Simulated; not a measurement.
# F12Ge2Na2, a composed functional: a self-consistent calculation at fixed positions

Program: an electronic-structure code (development build), plane waves with its own PAW datasets. The cell is a known structure type with other elements put in, at an estimated volume, with no exact symmetry. It was generated, and needn't be a real material.

## Input

Lengths are in Å, energies in eV and positions fractional. Keys for the starting density, mixing and convergence are left out.

```yaml
crystal:
  lattice:
    - [5.06283432, -0.12904468, -0.07836871]
    - [-0.12904468, 4.94441671, 0.02650254]
    - [-0.13137379, 0.04442782, 8.535849]
  atoms:
    - { symbol: F, position: [0.268115, 0.330232, 0.140364] }
    - { symbol: F, position: [0.624103, 0.22446, 0.628351] }
    - { symbol: F, position: [0.770779, 0.702359, 0.148458] }
    - { symbol: F, position: [0.333426, 0.747619, 0.62551] }
    - { symbol: F, position: [0.80221, 0.668096, 0.828315] }
    - { symbol: F, position: [0.359439, 0.755792, 0.319775] }
    - { symbol: F, position: [0.237854, 0.318067, 0.841436] }
    - { symbol: F, position: [0.650183, 0.228493, 0.363058] }
    - { symbol: Ge, position: [0.024489, 0.513359, 0.999203] }
    - { symbol: Ge, position: [0.509159, 0.030949, 0.502049] }
    - { symbol: Na, position: [0.98795, 0.012204, 0.252349] }
    - { symbol: Na, position: [0.050579, 0.018458, 0.762763] }
    - { symbol: F, position: [0.802766, 0.205087, 0.997379] }
    - { symbol: F, position: [0.799801, 0.771876, 0.522185] }
    - { symbol: F, position: [0.197472, 0.796892, 0.978615] }
    - { symbol: F, position: [0.229842, 0.214989, 0.509353] }
kpoints:
  mp_grid: { grid: [4, 4, 2], shift: [0.0, 0.0, 0.5] }
magnetization:
  spin_polarized: false
scf:
  occupations: { method: fermi_dirac }
  lower_state_search: "off"
hamiltonian:
  pseudopotentials: { kind: paw }
  xc: { exchange: slater, correlation: lyp }
basis:
  ecutwfc: 420
```

## Result

- Free energy: -20694.0474 eV per cell, -1293.3780 eV per atom (its zero depends on the PAW datasets)
- Energy extrapolated to zero smearing: -20693.7884 eV per cell
- Valence electrons: 130
- k-points at the start of the run: 16
- Spin: not polarised

Electrons near each atom are the smooth valence density's integral over a sphere (radii in Å: F 0.96, Ge 1.40, Na 1.40). The spheres may overlap, only waves up to 11 Å⁻¹ are summed, and the values aren't ionic charges.

| Atom | Electrons |
|---|---|
| F 1 | 6.55 |
| F 2 | 6.89 |
| F 3 | 6.53 |
| F 4 | 6.53 |
| F 5 | 6.54 |
| F 6 | 6.46 |
| F 7 | 6.59 |
| F 8 | 6.73 |
| Ge 9 | 14.45 |
| Ge 10 | 16.19 |
| Na 11 | 8.49 |
| Na 12 | 8.89 |
| F 13 | 6.60 |
| F 14 | 6.51 |
| F 15 | 6.78 |
| F 16 | 6.70 |

Long-wave Fourier components of the smooth valence density, as its integral over the cell times exp(-iG·r), in electrons:

| h k l | d, Å | Re | Im |
|---|---|---|---|
| 0 0 1 | 8.533 | -0.98 | 2.01 |
| 1 0 0 | 5.056 | 8.91 | -4.32 |
| 0 1 0 | 4.939 | 12.3 | -2.37 |
| 1 0 -1 | 4.409 | 30.9 | -6.68 |
| 1 0 1 | 4.293 | 37.6 | -0.31 |
| 0 1 1 | 4.292 | -26.3 | 2.95 |
| 0 0 2 | 4.266 | 17.3 | -2.01 |
| 0 1 -1 | 4.258 | -27.5 | 4.48 |
| 1 -1 0 | 3.627 | -4.10 | -4.16 |
| 1 1 0 | 3.446 | -9.80 | 7.81 |
| 1 -1 -1 | 3.373 | -2.90 | 2.90 |
| 1 0 -2 | 3.311 | -6.66 | -3.10 |
| 1 -1 1 | 3.304 | 8.36 | 4.02 |
| 0 1 2 | 3.244 | -3.51 | -2.96 |

This state isn't known to be the ground state.
